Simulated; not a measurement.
# Ni2O5Cl2Ca3, PBEsol +U: a self-consistent calculation at fixed positions

Program: an electronic-structure code (development build), plane waves with its own PAW datasets. The cell is a known structure type with other elements put in, then strained and with its atoms displaced. It was generated, and needn't be a real material.

## Input

Lengths are in Å, energies in eV and positions fractional. Keys for the starting density, mixing and convergence are left out.

```yaml
crystal:
  lattice:
    - [0.000824, 3.80131, -0.00313]
    - [3.810883, 0.000824, 0.000528]
    - [1.904184, 1.910967, -12.131519]
  symmetry: { detect: false, time_reversal: true }
  atoms:
    - { symbol: Ni, position: [0.928533, 0.955518, 0.161943], spin: 2.0 }
    - { symbol: Ni, position: [0.09175, 0.074983, 0.845615], spin: -2.0 }
    - { symbol: O, position: [0.997807, 0.013516, 0.997426] }
    - { symbol: O, position: [0.435951, 0.908915, 0.179241] }
    - { symbol: O, position: [0.90744, 0.412136, 0.177899] }
    - { symbol: O, position: [0.588983, 0.085399, 0.826398] }
    - { symbol: O, position: [0.083656, 0.557641, 0.828556] }
    - { symbol: Cl, position: [0.794982, 0.793051, 0.412035] }
    - { symbol: Cl, position: [0.178127, 0.224874, 0.590341] }
    - { symbol: Ca, position: [0.511715, 0.501814, 0.999181] }
    - { symbol: Ca, position: [0.347512, 0.359426, 0.310539] }
    - { symbol: Ca, position: [0.652242, 0.641643, 0.681519] }
kpoints:
  mp_grid: { grid: [5, 5, 2], shift: [0.0, 0.5, 0.5] }
magnetization:
  spin_polarized: true
scf:
  occupations: { method: fermi_dirac }
  lower_state_search: standard
hamiltonian:
  pseudopotentials: { kind: paw }
  xc: pbesol
  hubbard:
    projectors: all-electron-ortho-atomic
    sites: [{ species: Ni, l: d, u_eff: 6.55 }]
basis:
  ecutwfc: 420
```

## Result

- Free energy: -21921.3999 eV per cell, -1826.7833 eV per atom (its zero depends on the PAW datasets)
- Energy extrapolated to zero smearing: -21921.3495 eV per cell
- Valence electrons: 110
- k-points at the start of the run: 25
- Spin: collinear
- Total spin moment of the cell: about -2.1 μB

Electrons near each atom are the smooth valence density's integral over a sphere (radii in Å: Ni 1.38, O 0.95, Cl 1.28, Ca 1.40). The spheres may overlap, only waves up to 11 Å⁻¹ are summed, and the values aren't ionic charges. The spin moments are the program's own, from other spheres that don't overlap.

| Atom | Electrons | Spin moment, μB |
|---|---|---|
| Ni 1 | 18.36 | -1.33 |
| Ni 2 | 18.54 | -1.28 |
| O 3 | 5.62 | 0.13 |
| O 4 | 5.63 | 0.15 |
| O 5 | 5.66 | 0.14 |
| O 6 | 5.61 | 0.18 |
| O 7 | 5.62 | 0.17 |
| Cl 8 | 6.22 | -0.01 |
| Cl 9 | 6.23 | -0.01 |
| Ca 10 | 8.29 | 0.00 |
| Ca 11 | 8.46 | 0.00 |
| Ca 12 | 8.39 | 0.00 |

Long-wave Fourier components of the smooth valence density, as its integral over the cell times exp(-iG·r), in electrons:

| h k l | d, Å | Re | Im |
|---|---|---|---|
| 0 0 1 | 12.130 | 26.5 | -0.63 |
| 0 0 2 | 6.065 | -19.1 | 0.79 |
| 0 0 3 | 4.043 | -24.0 | 4.58 |
| 0 1 0 | 3.765 | 18.7 | -3.76 |
| 0 1 1 | 3.765 | 19.6 | -4.09 |
| 1 0 1 | 3.756 | 19.6 | -0.84 |
| 1 0 0 | 3.755 | 19.3 | 0.15 |
| 0 1 -1 | 3.448 | 9.40 | -0.90 |
| 0 1 2 | 3.447 | 4.06 | 1.09 |
| 1 0 2 | 3.442 | 8.90 | 0.36 |
| 1 0 -1 | 3.438 | 5.43 | -0.57 |
| 0 0 4 | 3.033 | -18.0 | 2.62 |
| 0 1 -2 | 2.997 | -15.0 | 0.94 |
| 0 1 3 | 2.997 | -20.1 | 3.38 |

This state isn't known to be the ground state.
